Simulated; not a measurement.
# N2Ti2I2, a composed functional: a self-consistent calculation at fixed positions

Program: an electronic-structure code (development build), plane waves with its own PAW datasets. The cell matches entry 1537488 of the Crystallography Open Database, at 0.964 times its volume per atom.

## Input

Lengths are in Å, energies in eV and positions fractional. Keys for the starting density, mixing and convergence are left out.

```yaml
crystal:
  lattice:
    - [3.89303918, 0.0, 0.0]
    - [0.0, 3.47222348, 0.0]
    - [0.0, 0.0, 8.84602027]
  atoms:
    - { symbol: "N", position: [0.0, 0.0, 0.97] }
    - { symbol: "N", position: [0.5, 0.5, 0.03] }
    - { symbol: Ti, position: [0.0, 0.5, 0.08] }
    - { symbol: Ti, position: [0.5, 0.0, 0.92] }
    - { symbol: I, position: [0.0, 0.0, 0.315] }
    - { symbol: I, position: [0.5, 0.5, 0.685] }
kpoints:
  mp_grid: { grid: [5, 5, 2], shift: [0.5, 0.0, 0.0] }
magnetization:
  spin_polarized: false
scf:
  occupations: { method: fermi_dirac }
  lower_state_search: "off"
hamiltonian:
  pseudopotentials: { kind: paw }
  xc: { exchange: r2scan, correlation: pbesol }
basis:
  ecutwfc: 500
```

## Result

- Free energy: -20871.5842 eV per cell, -3478.5974 eV per atom (its zero depends on the PAW datasets)
- Energy extrapolated to zero smearing: -20871.5833 eV per cell
- Valence electrons: 68
- k-points at the start of the run: 18
- Spin: not polarised

Electrons near each atom are the smooth valence density's integral over a sphere (radii in Å: N 1.02, Ti 1.40, I 1.40). The spheres may overlap, only waves up to 11 Å⁻¹ are summed, and the values aren't ionic charges.

| Atom | Electrons |
|---|---|
| N 1 | 5.11 |
| N 2 | 5.11 |
| Ti 3 | 11.63 |
| Ti 4 | 11.63 |
| I 5 | 15.22 |
| I 6 | 15.22 |

Long-wave Fourier components of the smooth valence density, as its integral over the cell times exp(-iG·r), in electrons:

| h k l | d, Å | Re | Im |
|---|---|---|---|
| 0 0 1 | 8.846 | 16.3 | 0.00 |
| 0 0 2 | 4.423 | -0.23 | 0.00 |
| 1 0 1 | 3.563 | 0.00 | -27.5 |
| 1 0 -1 | 3.563 | 0.00 | 27.5 |
| 0 1 1 | 3.232 | 0.00 | -11.1 |
| 0 1 -1 | 3.232 | 0.00 | 11.1 |
| 0 0 3 | 2.949 | 25.5 | 0.00 |
| 1 0 2 | 2.922 | 0.00 | 4.93 |
| 1 0 -2 | 2.922 | 0.00 | -4.93 |
| 0 1 2 | 2.731 | 0.00 | 27.2 |
| 0 1 -2 | 2.731 | 0.00 | -27.2 |
| 1 1 0 | 2.591 | 11.1 | 0.00 |
| 1 -1 0 | 2.591 | 11.1 | 0.00 |
| 1 1 1 | 2.487 | -11.6 | 0.00 |

This state isn't known to be the ground state.
